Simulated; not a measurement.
# Rh2Hf2, r2SCAN: a self-consistent calculation at fixed positions

Program: an electronic-structure code (development build), plane waves with its own PAW datasets. The cell is strained, with displaced atoms. It was generated, and needn't be a real material.

## Input

Lengths are in Å, energies in eV and positions fractional. Keys for the starting density, mixing and convergence are left out.

```yaml
crystal:
  lattice:
    - [3.232449, -0.008953, -3.248383]
    - [-0.029009, 3.247278, -0.020057]
    - [3.247924, -0.049066, 3.263858]
  atoms:
    - { symbol: Rh, position: [0.004002, 0.497622, 0.496072] }
    - { symbol: Rh, position: [0.496953, 0.490993, 0.994395] }
    - { symbol: Hf, position: [0.003836, 0.992664, 0.020001] }
    - { symbol: Hf, position: [0.501435, 0.997006, 0.490094] }
kpoints:
  mp_grid: { grid: [4, 6, 4], shift: [0.0, 0.5, 0.0] }
magnetization:
  spin_polarized: false
scf:
  occupations: { method: fermi_dirac, width: 0.0113 }
  lower_state_search: "off"
hamiltonian:
  pseudopotentials: { kind: paw }
  xc: r2scan
basis:
  ecutwfc: 500
```

## Result

- Free energy: -44300.0639 eV per cell, -11075.0160 eV per atom (its zero depends on the PAW datasets)
- Energy extrapolated to zero smearing: -44300.0627 eV per cell
- Valence electrons: 86
- k-points at the start of the run: 48
- Spin: not polarised

Electrons near each atom are the smooth valence density's integral over a sphere (radii in Å: Rh 1.40, Hf 1.40). The spheres may overlap, only waves up to 11 Å⁻¹ are summed, and the values aren't ionic charges.

| Atom | Electrons |
|---|---|
| Rh 1 | 16.47 |
| Rh 2 | 16.46 |
| Hf 3 | 24.05 |
| Hf 4 | 24.04 |

Long-wave Fourier components of the smooth valence density, as the integral over the cell of the density times exp(-iG·r), in electrons:

| h k l | d, Å | Re | Im |
|---|---|---|---|
| 0 0 1 | 4.604 | -0.13 | -3.90 |
| 1 0 0 | 4.583 | -0.01 | -0.94 |
| 1 0 -1 | 3.256 | 13.5 | 1.32 |
| 0 1 0 | 3.247 | 13.6 | 0.36 |
| 1 0 1 | 3.240 | 13.4 | -2.38 |
| 0 1 -1 | 2.680 | -0.22 | 3.12 |
| 1 -1 0 | 2.654 | -0.03 | -0.65 |
| 1 1 0 | 2.644 | -0.03 | 1.02 |
| 0 1 1 | 2.627 | 0.04 | -3.02 |
| 1 -1 1 | 2.314 | 44.3 | -2.41 |
| 1 1 -1 | 2.313 | 44.4 | 1.38 |
| 0 0 2 | 2.302 | 43.7 | -0.78 |
| 2 0 0 | 2.291 | 44.1 | -1.02 |
| 1 -1 -1 | 2.285 | 43.8 | -1.59 |

This state isn't known to be the ground state.
